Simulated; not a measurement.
# Ta4Se8Ga, r2SCAN: a self-consistent calculation at fixed positions

Program: an electronic-structure code (development build), plane waves with its own PAW datasets. The cell is a known structure type with other elements put in, then strained and with its atoms displaced. It was generated, and needn't be a real material.

## Input

Lengths are in Å, energies in eV and positions fractional. Keys for the starting density, mixing and convergence are left out.

```yaml
crystal:
  lattice:
    - [0.102748, 5.022892, 4.88855]
    - [5.467732, 0.016416, 4.974881]
    - [5.568236, 5.209727, -0.084087]
  atoms:
    - { symbol: Ta, position: [0.594385, 0.605742, 0.598392] }
    - { symbol: Ta, position: [0.209593, 0.59834, 0.592317] }
    - { symbol: Ta, position: [0.602931, 0.597737, 0.207167] }
    - { symbol: Ta, position: [0.602717, 0.201793, 0.602699] }
    - { symbol: Se, position: [0.858335, 0.87571, 0.861784] }
    - { symbol: Se, position: [0.410163, 0.86215, 0.861508] }
    - { symbol: Se, position: [0.866068, 0.860005, 0.409866] }
    - { symbol: Se, position: [0.86723, 0.409947, 0.862318] }
    - { symbol: Se, position: [0.369536, 0.368052, 0.369966] }
    - { symbol: Se, position: [0.902727, 0.366917, 0.367316] }
    - { symbol: Se, position: [0.37144, 0.365983, 0.896836] }
    - { symbol: Se, position: [0.365916, 0.900556, 0.370982] }
    - { symbol: Ga, position: [0.997279, 0.999443, 0.002567] }
kpoints:
  mp_grid: { grid: [3, 3, 3], shift: [0.5, 0.5, 0.0] }
magnetization:
  spin_polarized: false
scf:
  occupations: { method: fermi_dirac }
  lower_state_search: "off"
hamiltonian:
  pseudopotentials: { kind: paw }
  xc: r2scan
basis:
  ecutwfc: 500
```

## Result

- Free energy: -87402.3853 eV per cell, -6723.2604 eV per atom (its zero depends on the PAW datasets)
- Energy extrapolated to zero smearing: -87402.2961 eV per cell
- Valence electrons: 193
- k-points at the start of the run: 14
- Spin: not polarised

Electrons near each atom are the smooth valence density's integral over a sphere (radii in Å: Ta 1.40, Se 1.40, Ga 1.40). The spheres may overlap, only waves up to 11 Å⁻¹ are summed, and the values aren't ionic charges.

| Atom | Electrons |
|---|---|
| Ta 1 | 11.49 |
| Ta 2 | 11.52 |
| Ta 3 | 11.43 |
| Ta 4 | 11.47 |
| Se 5 | 15.19 |
| Se 6 | 15.19 |
| Se 7 | 15.19 |
| Se 8 | 15.17 |
| Se 9 | 15.47 |
| Se 10 | 15.46 |
| Se 11 | 15.40 |
| Se 12 | 15.46 |
| Ga 13 | 12.08 |

Long-wave Fourier components of the smooth valence density, as its integral over the cell times exp(-iG·r), in electrons:

| h k l | d, Å | Re | Im |
|---|---|---|---|
| 0 0 1 | 6.113 | -14.2 | 10.4 |
| 1 1 1 | 5.972 | -12.5 | -8.58 |
| 0 1 0 | 5.967 | -11.9 | 9.57 |
| 1 0 0 | 5.825 | -13.0 | 9.98 |
| 0 1 1 | 5.463 | 12.5 | -0.20 |
| 1 0 1 | 5.103 | 10.6 | -0.09 |
| 1 1 0 | 4.972 | 11.2 | 0.20 |
| 1 1 2 | 3.803 | 15.1 | 0.39 |
| 1 2 1 | 3.680 | 14.4 | 3.31 |
| 1 0 -1 | 3.675 | 15.2 | 2.48 |
| 1 -1 0 | 3.660 | 14.8 | 1.76 |
| 0 1 -1 | 3.623 | 14.7 | -2.09 |
| 2 1 1 | 3.502 | 14.6 | -0.92 |
| 0 1 2 | 3.289 | 15.0 | 8.79 |

This state isn't known to be the ground state.
